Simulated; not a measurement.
# K2Zn2P2, a composed functional: a self-consistent calculation at fixed positions

Program: an electronic-structure code (development build), plane waves with its own PAW datasets. The cell is a slab in vacuum. It was generated, and needn't be a real material.

## Input

Lengths are in Å, energies in eV and positions fractional. Keys for the starting density, mixing and convergence are left out.

```yaml
crystal:
  lattice:
    - [10.364166, 0.0, 0.0]
    - [-0.256284, 4.358202, 0.0]
    - [0.0, 0.0, 19.67901104]
  atoms:
    - { symbol: K, position: [0.990017, 0.748821, 0.50329762] }
    - { symbol: K, position: [0.488318, 0.740358, 0.49885717] }
    - { symbol: Zn, position: [0.747889, 0.241928, 0.43618545] }
    - { symbol: Zn, position: [0.234202, 0.260677, 0.56806773] }
    - { symbol: P, position: [0.245214, 0.24974, 0.43193228] }
    - { symbol: P, position: [0.739186, 0.264027, 0.56718773] }
kpoints:
  mp_grid: { grid: [2, 4, 1], shift: [0.5, 0.0, 0.0] }
magnetization:
  spin_polarized: false
scf:
  occupations: { method: fermi_dirac }
  lower_state_search: "off"
hamiltonian:
  pseudopotentials: { kind: paw }
  xc: { exchange: rpbe, correlation: pbe }
efield:
  axis: 3
  dipole_correction: true
  amplitude: -0.26
basis:
  ecutwfc: 420
```

## Result

- Free energy: -11247.3643 eV per cell, -1874.5607 eV per atom (its zero depends on the PAW datasets)
- Energy extrapolated to zero smearing: -11247.2228 eV per cell
- Valence electrons: 52
- k-points at the start of the run: 4
- Spin: not polarised

Electrons near each atom are the smooth valence density's integral over a sphere (radii in Å: K 1.40, Zn 1.40, P 1.39). The spheres may overlap, only waves up to 11 Å⁻¹ are summed, and the values aren't ionic charges.

| Atom | Electrons |
|---|---|
| K 1 | 7.81 |
| K 2 | 7.81 |
| Zn 3 | 10.88 |
| Zn 4 | 10.87 |
| P 5 | 3.94 |
| P 6 | 3.98 |

Long-wave Fourier components of the smooth valence density, as its integral over the cell times exp(-iG·r), in electrons:

| h k l | d, Å | Re | Im |
|---|---|---|---|
| 0 0 1 | 19.679 | -48.3 | 0.47 |
| 1 0 0 | 10.346 | 0.82 | -0.06 |
| 0 0 2 | 9.839 | 38.2 | -0.72 |
| 1 0 1 | 9.158 | 4.49 | 0.48 |
| 1 0 -1 | 9.158 | -5.96 | -0.64 |
| 1 0 2 | 7.130 | -9.11 | -0.61 |
| 1 0 -2 | 7.130 | 10.1 | 1.46 |
| 0 0 3 | 6.560 | -24.8 | 0.65 |
| 1 0 3 | 5.540 | 12.2 | 0.55 |
| 1 0 -3 | 5.540 | -12.6 | -2.18 |
| 2 0 0 | 5.173 | -13.9 | -1.14 |
| 2 0 1 | 5.003 | 12.2 | 0.77 |
| 2 0 -1 | 5.003 | 10.6 | 0.95 |
| 0 0 4 | 4.920 | 11.4 | -0.31 |

This state isn't known to be the ground state.
